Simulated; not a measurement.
# Co2Ga2Pr2HoPb3, PBE: a self-consistent calculation at fixed positions

Program: an electronic-structure code (development build), plane waves with its own PAW datasets. The cell is a stack of two films. It was generated, and needn't be a real material.

## Input

Lengths are in Å, energies in eV and positions fractional. Keys for the starting density, mixing and convergence are left out.

```yaml
crystal:
  lattice:
    - [4.670714, -0.050218, -0.088013]
    - [0.050218, -4.461242, -0.153618]
    - [-0.245325, 0.42819, 12.705747]
  atoms:
    - { symbol: Co, position: [0.158001, 0.67778, 0.033993] }
    - { symbol: Co, position: [0.657253, 0.221676, 0.040233] }
    - { symbol: Ga, position: [0.701877, 0.675432, 0.430805] }
    - { symbol: Ga, position: [0.153194, 0.164541, 0.129281] }
    - { symbol: Pr, position: [0.683466, 0.680616, 0.187623] }
    - { symbol: Pr, position: [0.213031, 0.241192, 0.356224] }
    - { symbol: Ho, position: [0.097396, 0.194949, 0.876043] }
    - { symbol: Pb, position: [0.575277, 0.709563, 0.870724] }
    - { symbol: Pb, position: [0.574389, 0.200572, 0.640162] }
    - { symbol: Pb, position: [0.101066, 0.72493, 0.631859] }
kpoints:
  mp_grid: { grid: [4, 4, 2], shift: [0.5, 0.0, 0.0] }
magnetization:
  spin_polarized: false
scf:
  occupations: { method: fermi_dirac }
  lower_state_search: "off"
hamiltonian:
  pseudopotentials: { kind: paw }
  xc: pbe
basis:
  ecutwfc: 420
```

## Result

- Free energy: -78723.6049 eV per cell, -7872.3605 eV per atom (its zero depends on the PAW datasets)
- Energy extrapolated to zero smearing: -78722.7343 eV per cell
- Valence electrons: 149
- k-points at the start of the run: 16
- Spin: not polarised

Electrons near each atom are the smooth valence density's integral over a sphere (radii in Å: Co 1.39, Ga 1.40, Pr 1.40, Ho 1.40, Pb 1.40). The spheres may overlap, only waves up to 11 Å⁻¹ are summed, and the values aren't ionic charges.

| Atom | Electrons |
|---|---|
| Co 1 | 16.41 |
| Co 2 | 16.42 |
| Ga 3 | 11.82 |
| Ga 4 | 12.20 |
| Pr 5 | 10.44 |
| Pr 6 | 10.36 |
| Ho 7 | 18.93 |
| Pb 8 | 12.07 |
| Pb 9 | 12.00 |
| Pb 10 | 11.99 |

Long-wave Fourier components of the smooth valence density, as its integral over the cell times exp(-iG·r), in electrons:

| h k l | d, Å | Re | Im |
|---|---|---|---|
| 0 0 1 | 12.677 | 32.9 | 1.02 |
| 0 0 2 | 6.338 | 21.7 | -7.29 |
| 1 0 0 | 4.667 | 5.03 | -5.49 |
| 0 1 0 | 4.453 | -1.77 | -7.06 |
| 1 0 -1 | 4.434 | 5.06 | -10.9 |
| 1 0 1 | 4.328 | 11.7 | -9.18 |
| 0 1 -1 | 4.293 | 3.27 | -18.0 |
| 0 0 3 | 4.226 | 8.72 | -6.97 |
| 0 1 1 | 4.115 | 4.99 | -8.24 |
| 1 0 -2 | 3.827 | 1.06 | 1.13 |
| 0 1 -2 | 3.765 | -5.58 | 6.08 |
| 1 0 2 | 3.694 | 1.12 | 3.88 |
| 0 1 2 | 3.533 | -4.31 | -0.16 |
| 1 1 0 | 3.255 | -4.89 | -7.88 |

This state isn't known to be the ground state.
